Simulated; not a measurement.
# Sb2Rb2Mn2, PBE +U: a self-consistent calculation at fixed positions

Program: an electronic-structure code (development build), plane waves with its own PAW datasets. The cell matches entry 1538916 of the Crystallography Open Database, at 0.978 times its volume per atom.

## Input

Lengths are in Å, energies in eV and positions fractional. Keys for the starting density, mixing and convergence are left out.

```yaml
crystal:
  lattice:
    - [4.697553, 0.0, 0.0]
    - [0.0, 4.697553, 0.0]
    - [0.0, 0.0, 8.401185]
  atoms:
    - { symbol: Sb, position: [0.0, 0.5, 0.178] }
    - { symbol: Sb, position: [0.5, 0.0, 0.822] }
    - { symbol: Rb, position: [0.0, 0.5, 0.646] }
    - { symbol: Rb, position: [0.5, 0.0, 0.354] }
    - { symbol: Mn, position: [0.0, 0.0, 0.0], spin: 4.5, spin_axis: [-0.01588, 0.89604, -0.44369] }
    - { symbol: Mn, position: [0.5, 0.5, 0.0], spin: 4.5, spin_axis: [-0.41729, -0.89597, 0.15203] }
kpoints:
  mp_grid: { grid: [4, 4, 2], shift: [0.5, 0.5, 0.0] }
magnetization:
  noncollinear: true
  spin_orbit: false
scf:
  occupations: { method: cold, width: 0.0161 }
hamiltonian:
  pseudopotentials: { kind: paw }
  xc: pbe
  hubbard:
    projectors: all-electron-ortho-atomic
    sites: [{ species: Mn, l: d, u_eff: 3.01 }]
basis:
  ecutwfc: 420
```

## Result

- Free energy: -27300.8721 eV per cell, -4550.1453 eV per atom (its zero depends on the PAW datasets)
- Energy extrapolated to zero smearing: -27300.8721 eV per cell
- Valence electrons: 78
- k-points at the start of the run: 32
- Spin: spinor wavefunctions
- Total spin moment of the cell: about (0.0, 0.0, 0.0) μB

Electrons near each atom are the smooth valence density's integral over a sphere (radii in Å: Sb 1.40, Rb 1.40, Mn 1.40). The spheres may overlap, only waves up to 11 Å⁻¹ are summed, and the values aren't ionic charges. The spin moments are the program's own, under a smooth weight round each atom that overlaps its neighbours', so an atom can show some of a neighbour's spin and they needn't add up to the total.

| Atom | Electrons | Spin moment (x, y, z), μB |
|---|---|---|
| Sb 1 | 13.28 | 0.00, 0.00, 0.00 |
| Sb 2 | 13.28 | 0.00, 0.00, 0.00 |
| Rb 3 | 7.48 | 0.00, 0.00, 0.00 |
| Rb 4 | 7.48 | 0.00, 0.00, 0.00 |
| Mn 5 | 13.95 | 0.84, 3.75, -1.25 |
| Mn 6 | 13.95 | -0.84, -3.75, 1.25 |

Eigenvalues of the Hubbard occupation matrices (spin and orbital together):

- Mn 5 3d: 0.04 0.07 0.10 0.10 0.12 0.99 0.99 0.99 0.99 0.99
- Mn 6 3d: 0.04 0.07 0.10 0.10 0.12 0.99 0.99 0.99 0.99 0.99

Long-wave Fourier components of the smooth valence density, as its integral over the cell times exp(-iG·r), in electrons:

| h k l | d, Å | Re | Im |
|---|---|---|---|
| 0 0 1 | 8.401 | 30.9 | 0.00 |
| 0 0 2 | 4.201 | 7.02 | 0.00 |
| 0 1 1 | 4.100 | 0.00 | 11.0 |
| 0 1 -1 | 4.100 | 0.00 | -11.0 |
| 1 0 1 | 4.100 | 0.00 | -11.0 |
| 1 0 -1 | 4.100 | 0.00 | 11.0 |
| 1 1 0 | 3.322 | -7.03 | 0.00 |
| 1 -1 0 | 3.322 | -7.03 | 0.00 |
| 0 1 2 | 3.131 | 0.00 | 22.9 |
| 0 1 -2 | 3.131 | 0.00 | -22.9 |
| 1 0 2 | 3.131 | 0.00 | -22.9 |
| 1 0 -2 | 3.131 | 0.00 | 22.9 |
| 1 1 1 | 3.089 | 18.3 | 0.00 |
| 1 1 -1 | 3.089 | 18.3 | 0.00 |

This state isn't known to be the ground state.
